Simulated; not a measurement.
# NaLuZr2F11, RPBE: a self-consistent calculation at fixed positions

Program: an electronic-structure code (development build), plane waves with its own PAW datasets. The cell is a known structure type with other elements put in, then strained and with its atoms displaced. It was generated, and needn't be a real material.

## Input

Lengths are in Å, energies in eV and positions fractional. Keys for the starting density, mixing and convergence are left out.

```yaml
crystal:
  lattice:
    - [4.555062, 3.496209, -0.039057]
    - [4.746595, -3.754347, 0.050778]
    - [3.487696, -0.004623, -7.368145]
  atoms:
    - { symbol: Na, position: [0.005903, 0.002958, 0.014983] }
    - { symbol: Lu, position: [0.001912, 0.006353, 0.482509] }
    - { symbol: Zr, position: [0.475126, 0.499942, 0.772021] }
    - { symbol: Zr, position: [0.507606, 0.494259, 0.225416] }
    - { symbol: F, position: [0.511528, 0.493761, 0.491722] }
    - { symbol: F, position: [0.340662, 0.693058, 0.999241] }
    - { symbol: F, position: [0.643849, 0.35145, 0.006668] }
    - { symbol: F, position: [0.262367, 0.225886, 0.36109] }
    - { symbol: F, position: [0.726002, 0.75942, 0.650597] }
    - { symbol: F, position: [0.24264, 0.28005, 0.895262] }
    - { symbol: F, position: [0.744266, 0.720121, 0.112447] }
    - { symbol: F, position: [0.25374, 0.798187, 0.689038] }
    - { symbol: F, position: [0.193212, 0.744734, 0.3164] }
    - { symbol: F, position: [0.788285, 0.209242, 0.318514] }
    - { symbol: F, position: [0.799804, 0.226601, 0.692178] }
kpoints:
  mp_grid: { grid: [4, 3, 3], shift: [0.0, 0.5, 0.5] }
magnetization:
  spin_polarized: false
scf:
  occupations: { method: fermi_dirac }
  lower_state_search: "off"
hamiltonian:
  pseudopotentials: { kind: paw }
  xc: rpbe
basis:
  ecutwfc: 420
```

## Result

- Free energy: -33552.3562 eV per cell, -2236.8237 eV per atom (its zero depends on the PAW datasets)
- Energy extrapolated to zero smearing: -33552.2380 eV per cell
- Valence electrons: 135
- k-points at the start of the run: 19
- Spin: not polarised

Electrons near each atom are the smooth valence density's integral over a sphere (radii in Å: Na 1.40, Lu 1.40, Zr 1.40, F 0.96). The spheres may overlap, only waves up to 11 Å⁻¹ are summed, and the values aren't ionic charges.

| Atom | Electrons |
|---|---|
| Na 1 | 8.26 |
| Lu 2 | 23.00 |
| Zr 3 | 10.24 |
| Zr 4 | 10.26 |
| F 5 | 6.74 |
| F 6 | 6.73 |
| F 7 | 6.76 |
| F 8 | 6.79 |
| F 9 | 6.75 |
| F 10 | 6.78 |
| F 11 | 6.75 |
| F 12 | 6.75 |
| F 13 | 6.74 |
| F 14 | 6.78 |
| F 15 | 6.71 |

Long-wave Fourier components of the smooth valence density, as its integral over the cell times exp(-iG·r), in electrons:

| h k l | d, Å | Re | Im |
|---|---|---|---|
| 0 0 1 | 7.371 | -13.0 | -3.48 |
| 0 1 0 | 5.654 | 1.59 | -0.56 |
| 1 0 0 | 5.330 | 1.53 | -1.50 |
| 0 1 1 | 5.211 | -22.3 | 0.41 |
| 1 0 1 | 5.072 | -17.7 | -5.06 |
| 1 1 1 | 4.589 | -13.4 | -3.18 |
| 1 1 0 | 4.201 | 60.6 | -3.81 |
| 0 1 -1 | 3.998 | -16.0 | 3.20 |
| 1 0 -1 | 3.825 | -16.4 | 3.26 |
| 0 0 2 | 3.685 | 12.8 | 3.67 |
| 1 1 2 | 3.649 | 8.15 | 0.51 |
| 1 -1 0 | 3.620 | 41.9 | 1.63 |
| 0 1 2 | 3.554 | 45.8 | 1.05 |
| 1 0 2 | 3.550 | 45.4 | 3.97 |

This state isn't known to be the ground state.
